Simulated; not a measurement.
# Cr2C, r2SCAN +U with spin-orbit coupling: a self-consistent calculation at fixed positions

Program: an electronic-structure code (development build), plane waves with its own PAW datasets. The cell is a known structure type with other elements put in, at an estimated volume. It was generated, and needn't be a real material.

## Input

Lengths are in Å, energies in eV and positions fractional. Keys for the starting density, mixing and convergence are left out.

```yaml
crystal:
  lattice:
    - [0.0, 2.382208, 2.382208]
    - [2.382208, 0.0, 2.382208]
    - [2.382208, 2.382208, 0.0]
  atoms:
    - { symbol: Cr, position: [0.25, 0.25, 0.25], spin: 3, spin_axis: [0.70711, 0.70711, 0.0] }
    - { symbol: Cr, position: [0.75, 0.75, 0.75], spin: -3, spin_axis: [0.70711, 0.70711, 0.0] }
    - { symbol: C, position: [0.0, 0.0, 0.0] }
kpoints:
  mp_grid: { grid: [6, 6, 6], shift: [0.0, 0.0, 0.0] }
magnetization:
  noncollinear: true
  spin_orbit: true
scf:
  occupations: { method: fermi_dirac, width: 0.0131 }
hamiltonian:
  pseudopotentials: { kind: paw_fr }
  xc: r2scan
  hubbard:
    projectors: all-electron-ortho-atomic
    sites: [{ species: Cr, l: d, u_eff: 1.06 }]
basis:
  ecutwfc: 500
```

## Result

- Free energy: -7011.3586 eV per cell, -2337.1195 eV per atom (its zero depends on the PAW datasets)
- Energy extrapolated to zero smearing: -7011.3579 eV per cell
- Valence electrons: 32
- k-points at the start of the run: 216 (the crystal's symmetry wasn't imposed)
- Spin: spinor wavefunctions
- Total spin moment of the cell: about (0.8, 0.8, 0.0) μB

Electrons near each atom are the smooth valence density's integral over a sphere (radii in Å: Cr 1.40, C 1.06). The spheres may overlap, only waves up to 11 Å⁻¹ are summed, and the values aren't ionic charges. The spin moments are the program's own, under a smooth weight round each atom that overlaps its neighbours', so an atom can show some of a neighbour's spin and they needn't add up to the total.

| Atom | Electrons | Spin moment (x, y, z), μB |
|---|---|---|
| Cr 1 | 14.61 | 1.63, 1.63, 0.00 |
| Cr 2 | 14.59 | -0.89, -0.89, 0.00 |
| C 3 | 4.25 | 0.10, 0.10, 0.00 |

Eigenvalues of the Hubbard occupation matrices (spin and orbital together):

- Cr 1 3d: 0.20 0.20 0.20 0.30 0.30 0.76 0.76 0.77 0.80 0.80
- Cr 2 3d: 0.29 0.29 0.29 0.45 0.45 0.56 0.56 0.58 0.84 0.84

Long-wave Fourier components of the smooth valence density, as its integral over the cell times exp(-iG·r), in electrons:

| h k l | d, Å | Re | Im |
|---|---|---|---|
| 0 0 1 | 2.751 | 2.19 | -0.03 |
| 0 1 0 | 2.751 | 2.19 | -0.03 |
| 1 0 0 | 2.751 | 2.19 | -0.03 |
| 1 1 1 | 2.751 | 2.19 | 0.03 |
| 0 1 1 | 2.382 | -14.0 | 0.00 |
| 1 0 1 | 2.382 | -14.0 | 0.00 |
| 1 1 0 | 2.382 | -14.0 | 0.00 |
| 0 1 -1 | 1.685 | 11.4 | 0.00 |
| 1 0 -1 | 1.685 | 11.4 | 0.00 |
| 1 1 2 | 1.685 | 11.4 | 0.00 |
| 1 2 1 | 1.685 | 11.4 | 0.00 |
| 1 -1 0 | 1.685 | 11.4 | 0.00 |
| 2 1 1 | 1.685 | 11.4 | 0.00 |
| 0 1 2 | 1.437 | 0.31 | 0.01 |

This state isn't known to be the ground state.
